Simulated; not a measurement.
# F3Mg2, LDA: a self-consistent calculation at fixed positions

Program: an electronic-structure code (development build), plane waves with its own PAW datasets. The cell is a crystal's, with a point defect. It was generated, and needn't be a real material.

## Input

Lengths are in Å, energies in eV and positions fractional. Keys for the starting density, mixing and convergence are left out.

```yaml
crystal:
  lattice:
    - [4.595848, 0.037653, 0.040423]
    - [0.037653, 4.774221, -0.003818]
    - [0.026712, -0.002523, 3.120612]
  atoms:
    - { symbol: F, position: [0.190882, 0.814705, 0.490528] }
    - { symbol: F, position: [0.727695, 0.70916, 0.02128] }
    - { symbol: F, position: [0.820356, 0.194876, 0.548175] }
    - { symbol: Mg, position: [0.002319, 0.017191, 0.022944] }
    - { symbol: Mg, position: [0.505314, 0.515508, 0.490999] }
kpoints:
  mp_grid: { grid: [4, 4, 6], shift: [0.5, 0.5, 0.5] }
magnetization:
  spin_polarized: false
scf:
  occupations: { method: cold, width: 0.1708 }
  lower_state_search: "off"
hamiltonian:
  pseudopotentials: { kind: paw }
  xc: lda
basis:
  ecutwfc: 420
```

## Result

- Free energy: -6190.8379 eV per cell, -1238.1676 eV per atom (its zero depends on the PAW datasets)
- Energy extrapolated to zero smearing: -6190.8365 eV per cell
- Valence electrons: 41
- k-points at the start of the run: 48
- Spin: not polarised

Electrons near each atom are the smooth valence density's integral over a sphere (radii in Å: F 0.96, Mg 1.40). The spheres may overlap, only waves up to 11 Å⁻¹ are summed, and the values aren't ionic charges.

| Atom | Electrons |
|---|---|
| F 1 | 6.74 |
| F 2 | 6.73 |
| F 3 | 6.74 |
| Mg 4 | 9.80 |
| Mg 5 | 9.23 |

Long-wave Fourier components of the smooth valence density, as its integral over the cell times exp(-iG·r), in electrons:

| h k l | d, Å | Re | Im |
|---|---|---|---|
| 0 1 0 | 4.774 | 3.07 | 5.94 |
| 1 0 0 | 4.595 | 4.15 | 6.23 |
| 1 1 0 | 3.337 | 20.7 | -4.78 |
| 1 -1 0 | 3.284 | 12.2 | 0.53 |
| 0 0 1 | 3.120 | -5.47 | -0.85 |
| 0 1 -1 | 2.614 | 5.92 | 3.42 |
| 0 1 1 | 2.610 | 10.5 | 3.40 |
| 1 0 1 | 2.602 | 7.62 | 5.05 |
| 1 0 -1 | 2.561 | 9.52 | 4.89 |
| 0 2 0 | 2.387 | 1.52 | -4.48 |
| 2 0 0 | 2.297 | 1.89 | -1.38 |
| 1 1 1 | 2.292 | -13.4 | -0.68 |
| 1 -1 1 | 2.278 | 9.58 | -2.86 |
| 1 1 -1 | 2.267 | -12.7 | -1.47 |

This state isn't known to be the ground state.
